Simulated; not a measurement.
# CoN2C2S2, PBE: a self-consistent calculation at fixed positions

Program: an electronic-structure code (development build), plane waves with its own PAW datasets. The cell is a known structure type with other elements put in, at an estimated volume. It was generated, and needn't be a real material.

## Input

Lengths are in Å, energies in eV and positions fractional. Keys for the starting density, mixing and convergence are left out.

```yaml
crystal:
  lattice:
    - [0.0, 3.59721, 0.0]
    - [5.222042, -1.798605, 0.0]
    - [1.842928, 0.0, -5.841818]
  atoms:
    - { symbol: Co, position: [0.0, 0.0, 0.0] }
    - { symbol: "N", position: [0.8675, 0.735, 0.8301] }
    - { symbol: "N", position: [0.1325, 0.265, 0.1699] }
    - { symbol: C, position: [0.7633, 0.5266, 0.7914] }
    - { symbol: C, position: [0.2367, 0.4734, 0.2086] }
    - { symbol: S, position: [0.6222, 0.2444, 0.7457] }
    - { symbol: S, position: [0.3778, 0.7556, 0.2543] }
kpoints:
  mp_grid: { grid: [5, 4, 3], shift: [0.5, 0.5, 0.5] }
magnetization:
  spin_polarized: false
scf:
  occupations: { method: fermi_dirac }
  lower_state_search: "off"
hamiltonian:
  pseudopotentials: { kind: paw }
  xc: pbe
basis:
  ecutwfc: 420
```

## Result

- Free energy: -8198.1377 eV per cell, -1171.1625 eV per atom (its zero depends on the PAW datasets)
- Energy extrapolated to zero smearing: -8198.0585 eV per cell
- Valence electrons: 47
- k-points at the start of the run: 30
- Spin: not polarised

Electrons near each atom are the smooth valence density's integral over a sphere (radii in Å: Co 1.39, N 1.02, C 1.06, S 1.32). The spheres may overlap, only waves up to 11 Å⁻¹ are summed, and the values aren't ionic charges.

| Atom | Electrons |
|---|---|
| Co 1 | 16.82 |
| N 2 | 5.32 |
| N 3 | 5.32 |
| C 4 | 4.91 |
| C 5 | 4.91 |
| S 6 | 5.79 |
| S 7 | 5.79 |

Long-wave Fourier components of the smooth valence density, as its integral over the cell times exp(-iG·r), in electrons:

| h k l | d, Å | Re | Im |
|---|---|---|---|
| 0 0 1 | 5.842 | 21.3 | 0.00 |
| 0 1 0 | 4.980 | 8.23 | 0.00 |
| 0 1 1 | 4.520 | 12.6 | 0.00 |
| 1 0 0 | 3.383 | 14.2 | 0.00 |
| 1 -1 0 | 3.383 | 14.2 | 0.00 |
| 0 1 -1 | 3.328 | 12.6 | 0.00 |
| 1 0 1 | 3.067 | 2.56 | 0.00 |
| 1 -1 -1 | 3.067 | 2.56 | 0.00 |
| 0 1 2 | 2.934 | 10.2 | 0.00 |
| 0 0 2 | 2.921 | 0.33 | 0.00 |
| 1 0 -1 | 2.806 | 25.5 | 0.00 |
| 1 -1 1 | 2.806 | 25.5 | 0.00 |
| 0 2 1 | 2.589 | 12.3 | 0.00 |
| 0 2 0 | 2.490 | 5.42 | 0.00 |

This state isn't known to be the ground state.
